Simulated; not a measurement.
# Bi4Ba8Sb8, LDA: a self-consistent calculation at fixed positions

Program: an electronic-structure code (development build), plane waves with its own PAW datasets. The cell is strained, with displaced atoms. It was generated, and needn't be a real material.

## Input

Lengths are in Å, energies in eV and positions fractional. Keys for the starting density, mixing and convergence are left out.

```yaml
crystal:
  lattice:
    - [-4.741792, 0.235499, 9.921477]
    - [9.851693, 0.137751, 0.178573]
    - [0.110253, 7.575527, 0.23636]
  atoms:
    - { symbol: Bi, position: [0.032366, 0.022856, 0.019281] }
    - { symbol: Bi, position: [0.004726, 0.495596, 0.97586] }
    - { symbol: Bi, position: [0.503113, 0.006977, 0.496401] }
    - { symbol: Bi, position: [0.505991, 0.472557, 0.449797] }
    - { symbol: Ba, position: [0.225541, 0.12322, 0.519484] }
    - { symbol: Ba, position: [0.230469, 0.624464, 0.476638] }
    - { symbol: Ba, position: [0.716953, 0.116734, 0.979158] }
    - { symbol: Ba, position: [0.72005, 0.605767, 0.007379] }
    - { symbol: Ba, position: [0.235047, 0.401862, 0.977246] }
    - { symbol: Ba, position: [0.266358, 0.898434, 0.04265] }
    - { symbol: Ba, position: [0.775701, 0.407903, 0.506073] }
    - { symbol: Ba, position: [0.777201, 0.896208, 0.483731] }
    - { symbol: Sb, position: [0.035153, 0.286372, 0.68913] }
    - { symbol: Sb, position: [0.983509, 0.735006, 0.705904] }
    - { symbol: Sb, position: [0.516279, 0.291431, 0.209216] }
    - { symbol: Sb, position: [0.520188, 0.769209, 0.202058] }
    - { symbol: Sb, position: [0.00258, 0.252487, 0.291358] }
    - { symbol: Sb, position: [0.947529, 0.743778, 0.27091] }
    - { symbol: Sb, position: [0.514934, 0.25414, 0.821567] }
    - { symbol: Sb, position: [0.47288, 0.724584, 0.804091] }
kpoints:
  mp_grid: { grid: [2, 2, 3], shift: [0.0, 0.0, 0.0] }
magnetization:
  spin_polarized: false
scf:
  occupations: { method: fermi_dirac }
  lower_state_search: "off"
hamiltonian:
  pseudopotentials: { kind: paw }
  xc: lda
basis:
  ecutwfc: 420
```

## Result

- Free energy: -145280.9015 eV per cell, -7264.0451 eV per atom (its zero depends on the PAW datasets)
- Energy extrapolated to zero smearing: -145280.7602 eV per cell
- Valence electrons: 260
- k-points at the start of the run: 8
- Spin: not polarised

Electrons near each atom are the smooth valence density's integral over a sphere (radii in Å: Bi 1.40, Ba 1.40, Sb 1.40). The spheres may overlap, only waves up to 11 Å⁻¹ are summed, and the values aren't ionic charges.

| Atom | Electrons |
|---|---|
| Bi 1 | 12.85 |
| Bi 2 | 12.88 |
| Bi 3 | 12.79 |
| Bi 4 | 12.95 |
| Ba 5 | 7.35 |
| Ba 6 | 7.35 |
| Ba 7 | 7.35 |
| Ba 8 | 7.42 |
| Ba 9 | 7.47 |
| Ba 10 | 7.35 |
| Ba 11 | 7.38 |
| Ba 12 | 7.36 |
| Sb 13 | 13.19 |
| Sb 14 | 13.09 |
| Sb 15 | 13.26 |
| Sb 16 | 13.11 |
| Sb 17 | 13.13 |
| Sb 18 | 13.17 |
| Sb 19 | 13.12 |
| Sb 20 | 13.07 |

Long-wave Fourier components of the smooth valence density, as its integral over the cell times exp(-iG·r), in electrons:

| h k l | d, Å | Re | Im |
|---|---|---|---|
| 1 0 0 | 9.992 | 0.79 | 2.14 |
| 0 1 0 | 8.957 | -10.6 | -4.58 |
| 1 -1 0 | 8.710 | 3.61 | -2.27 |
| 0 0 1 | 7.563 | 4.07 | -6.99 |
| 1 0 1 | 6.215 | 19.8 | 2.41 |
| 0 1 1 | 5.931 | 2.19 | -2.68 |
| 1 0 -1 | 5.861 | 3.73 | -7.84 |
| 1 -1 1 | 5.718 | -3.43 | -11.9 |
| 1 -1 -1 | 5.703 | 0.68 | 11.7 |
| 0 1 -1 | 5.636 | -3.83 | 6.13 |
| 1 1 0 | 5.609 | -7.73 | -2.65 |
| 2 -1 0 | 5.429 | 16.8 | 5.29 |
| 2 0 0 | 4.996 | 88.1 | -10.1 |
| 1 -2 0 | 4.922 | 0.56 | 2.05 |

This state isn't known to be the ground state.
